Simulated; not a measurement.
# Ba2CuO3, a composed functional: a self-consistent calculation at fixed positions

Program: an electronic-structure code (development build), plane waves with its own PAW datasets. The cell is a known structure type with other elements put in, at an estimated volume. It was generated, and needn't be a real material.

## Input

Lengths are in Å, energies in eV and positions fractional. Keys for the starting density, mixing and convergence are left out.

```yaml
crystal:
  lattice:
    - [0.0, 0.0, 3.811193]
    - [0.0, -4.053403, 0.0]
    - [6.624036, 2.026702, -1.905596]
  atoms:
    - { symbol: Ba, position: [0.3539, 0.3539, 0.7078], spin: 0.0 }
    - { symbol: Ba, position: [0.6461, 0.6461, 0.2922], spin: 0.0 }
    - { symbol: Cu, position: [0.0, 0.0, 0.0], spin: 1.0 }
    - { symbol: O, position: [0.0, 0.5, 0.0], spin: 0.0 }
    - { symbol: O, position: [0.1519, 0.1519, 0.3038], spin: 0.0 }
    - { symbol: O, position: [0.8481, 0.8481, 0.6962], spin: 0.0 }
kpoints:
  mp_grid: { grid: [5, 5, 3], shift: [0, 0, 0] }
magnetization:
  spin_polarized: true
scf:
  occupations: { method: gaussian, width: 0.0262 }
hamiltonian:
  pseudopotentials: { kind: paw }
  xc:
    exchange: hjs_pbesol
    correlation: pbesol
    exx: { coeff: 0.247, omega: 0.275 }
basis:
  ecutwfc: 420
```

## Result

- Free energy: -20070.4528 eV per cell, -3345.0755 eV per atom (its zero depends on the PAW datasets)
- Energy extrapolated to zero smearing: -20070.4522 eV per cell
- Valence electrons: 57
- k-points at the start of the run: 38
- Spin: collinear
- Total spin moment of the cell: about 0.2 μB

Electrons near each atom are the smooth valence density's integral over a sphere (radii in Å: Ba 1.40, Cu 1.40, O 0.95). The spheres may overlap, only waves up to 11 Å⁻¹ are summed, and the values aren't ionic charges. The spin moments are the program's own, from other spheres that don't overlap.

| Atom | Electrons | Spin moment, μB |
|---|---|---|
| Ba 1 | 7.39 | 0.00 |
| Ba 2 | 7.39 | 0.00 |
| Cu 3 | 18.81 | 0.15 |
| O 4 | 5.64 | 0.03 |
| O 5 | 5.62 | 0.01 |
| O 6 | 5.62 | 0.01 |

Long-wave Fourier components of the smooth valence density, as its integral over the cell times exp(-iG·r), in electrons:

| h k l | d, Å | Re | Im |
|---|---|---|---|
| 0 0 1 | 6.624 | 15.6 | 0.00 |
| 0 1 -1 | 3.876 | 10.5 | 0.00 |
| 0 1 0 | 3.876 | 10.5 | 0.00 |
| 1 0 0 | 3.663 | 20.9 | 0.00 |
| 1 0 -1 | 3.663 | 20.9 | 0.00 |
| 0 0 2 | 3.312 | 5.11 | 0.00 |
| 0 1 1 | 2.986 | 7.45 | 0.00 |
| 0 1 -2 | 2.986 | 7.45 | 0.00 |
| 1 0 1 | 2.885 | 16.0 | 0.00 |
| 1 0 -2 | 2.885 | 16.0 | 0.00 |
| 1 1 -1 | 2.777 | 24.3 | 0.00 |
| 1 -1 0 | 2.777 | 24.3 | 0.00 |
| 1 1 -2 | 2.561 | 5.41 | 0.00 |
| 1 -1 1 | 2.561 | 5.41 | 0.00 |

A later search on this cell and these settings reached a state 38 meV per atom lower, so the state above isn't the ground state.
